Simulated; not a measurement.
# SnCoSe4Cu2, r2SCAN: a self-consistent calculation at fixed positions

Program: an electronic-structure code (development build), plane waves with its own PAW datasets. The cell is a known structure type with other elements put in, at an estimated volume. It was generated, and needn't be a real material.

## Input

Lengths are in Å, energies in eV and positions fractional. Keys for the starting density, mixing and convergence are left out.

```yaml
crystal:
  lattice:
    - [0.0, 5.717026, 0.0]
    - [5.717026, 0.0, 0.0]
    - [2.858513, 2.858513, -5.715861]
  atoms:
    - { symbol: Sn, position: [0.5, 0.5, 0.0] }
    - { symbol: Co, position: [0.0, 0.0, 0.0] }
    - { symbol: Se, position: [0.3753, 0.3753, 0.7336] }
    - { symbol: Se, position: [0.6247, 0.1089, 0.2664] }
    - { symbol: Se, position: [0.8911, 0.8911, 0.7336] }
    - { symbol: Se, position: [0.1089, 0.6247, 0.2664] }
    - { symbol: Cu, position: [0.75, 0.25, 0.5] }
    - { symbol: Cu, position: [0.25, 0.75, 0.5] }
kpoints:
  mp_grid: { grid: [4, 4, 3], shift: [0.0, 0.0, 0.5] }
magnetization:
  spin_polarized: false
scf:
  occupations: { method: cold, width: 0.0347 }
  lower_state_search: "off"
hamiltonian:
  pseudopotentials: { kind: paw }
  xc: r2scan
basis:
  ecutwfc: 500
```

## Result

- Free energy: -46346.2333 eV per cell, -5793.2792 eV per atom (its zero depends on the PAW datasets)
- Energy extrapolated to zero smearing: -46346.2331 eV per cell
- Valence electrons: 133
- k-points at the start of the run: 17
- Spin: not polarised

Electrons near each atom are the smooth valence density's integral over a sphere (radii in Å: Sn 1.40, Co 1.39, Se 1.40, Cu 1.40). The spheres may overlap, only waves up to 11 Å⁻¹ are summed, and the values aren't ionic charges.

| Atom | Electrons |
|---|---|
| Sn 1 | 12.27 |
| Co 2 | 16.35 |
| Se 3 | 15.11 |
| Se 4 | 15.11 |
| Se 5 | 15.11 |
| Se 6 | 15.11 |
| Cu 7 | 18.57 |
| Cu 8 | 18.57 |

Long-wave Fourier components of the smooth valence density, as its integral over the cell times exp(-iG·r), in electrons:

| h k l | d, Å | Re | Im |
|---|---|---|---|
| 0 0 1 | 5.716 | -13.7 | 0.00 |
| 0 1 0 | 5.113 | 5.83 | 0.00 |
| 0 1 1 | 5.113 | 5.83 | 0.00 |
| 1 0 0 | 5.113 | 5.83 | 0.00 |
| 1 0 1 | 5.113 | 5.83 | 0.00 |
| 1 1 1 | 4.043 | -8.28 | 0.00 |
| 1 -1 0 | 4.043 | -8.26 | 0.00 |
| 1 1 0 | 3.300 | 52.2 | 45.8 |
| 1 1 2 | 3.300 | 52.2 | -45.8 |
| 1 -1 1 | 3.300 | 52.2 | 45.8 |
| 1 -1 -1 | 3.300 | 52.2 | -45.8 |
| 0 1 2 | 3.171 | 2.70 | -0.01 |
| 0 1 -1 | 3.171 | 2.70 | 0.00 |
| 1 0 2 | 3.171 | 2.70 | -0.01 |

This state isn't known to be the ground state.
